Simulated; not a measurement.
# LaGeAs2Ru2, PBE: a self-consistent calculation at fixed positions

Program: an electronic-structure code (development build), plane waves with its own PAW datasets. The cell is a known structure type with other elements put in, then strained and with its atoms displaced. It was generated, and needn't be a real material.

## Input

Lengths are in Å, energies in eV and positions fractional. Keys for the starting density, mixing and convergence are left out.

```yaml
crystal:
  lattice:
    - [4.586095, 0.004462, -0.017593]
    - [0.004462, 4.485167, 0.007705]
    - [-0.023655, 0.01036, 5.957658]
  atoms:
    - { symbol: La, position: [0.995843, 0.057961, 0.553899] }
    - { symbol: Ge, position: [0.018117, 0.953725, 0.983579] }
    - { symbol: As, position: [0.525187, 0.500127, 0.269907] }
    - { symbol: As, position: [0.51709, 0.517073, 0.731046] }
    - { symbol: Ru, position: [0.020176, 0.512093, 0.043495] }
    - { symbol: Ru, position: [0.527843, 0.961227, 0.013028] }
kpoints:
  mp_grid: { grid: [4, 4, 3], shift: [0.0, 0.0, 0.5] }
magnetization:
  spin_polarized: false
scf:
  occupations: { method: fermi_dirac }
  lower_state_search: "off"
hamiltonian:
  pseudopotentials: { kind: paw }
  xc: pbe
basis:
  ecutwfc: 420
```

## Result

- Free energy: -32014.2323 eV per cell, -5335.7054 eV per atom (its zero depends on the PAW datasets)
- Energy extrapolated to zero smearing: -32014.1312 eV per cell
- Valence electrons: 87
- k-points at the start of the run: 26
- Spin: not polarised

Electrons near each atom are the smooth valence density's integral over a sphere (radii in Å: La 1.40, Ge 1.40, As 1.40, Ru 1.40). The spheres may overlap, only waves up to 11 Å⁻¹ are summed, and the values aren't ionic charges.

| Atom | Electrons |
|---|---|
| La 1 | 8.24 |
| Ge 2 | 14.35 |
| As 3 | 14.03 |
| As 4 | 13.96 |
| Ru 5 | 15.49 |
| Ru 6 | 15.29 |

Long-wave Fourier components of the smooth valence density, as its integral over the cell times exp(-iG·r), in electrons:

| h k l | d, Å | Re | Im |
|---|---|---|---|
| 0 0 1 | 5.957 | 28.9 | -0.84 |
| 1 0 0 | 4.586 | -6.03 | 2.76 |
| 0 1 0 | 4.485 | -7.52 | 6.30 |
| 1 0 -1 | 3.648 | 7.65 | -1.82 |
| 1 0 1 | 3.620 | 8.49 | -0.45 |
| 0 1 1 | 3.589 | 8.02 | 13.1 |
| 0 1 -1 | 3.577 | 8.81 | 3.31 |
| 1 1 0 | 3.210 | 14.3 | -2.16 |
| 1 -1 0 | 3.203 | 14.4 | 0.77 |
| 0 0 2 | 2.979 | 10.6 | -6.87 |
| 1 -1 -1 | 2.831 | -12.9 | -5.93 |
| 1 1 -1 | 2.829 | -15.3 | -0.80 |
| 1 1 1 | 2.822 | -12.8 | 9.54 |
| 1 -1 1 | 2.812 | -15.1 | 4.65 |

This state isn't known to be the ground state.
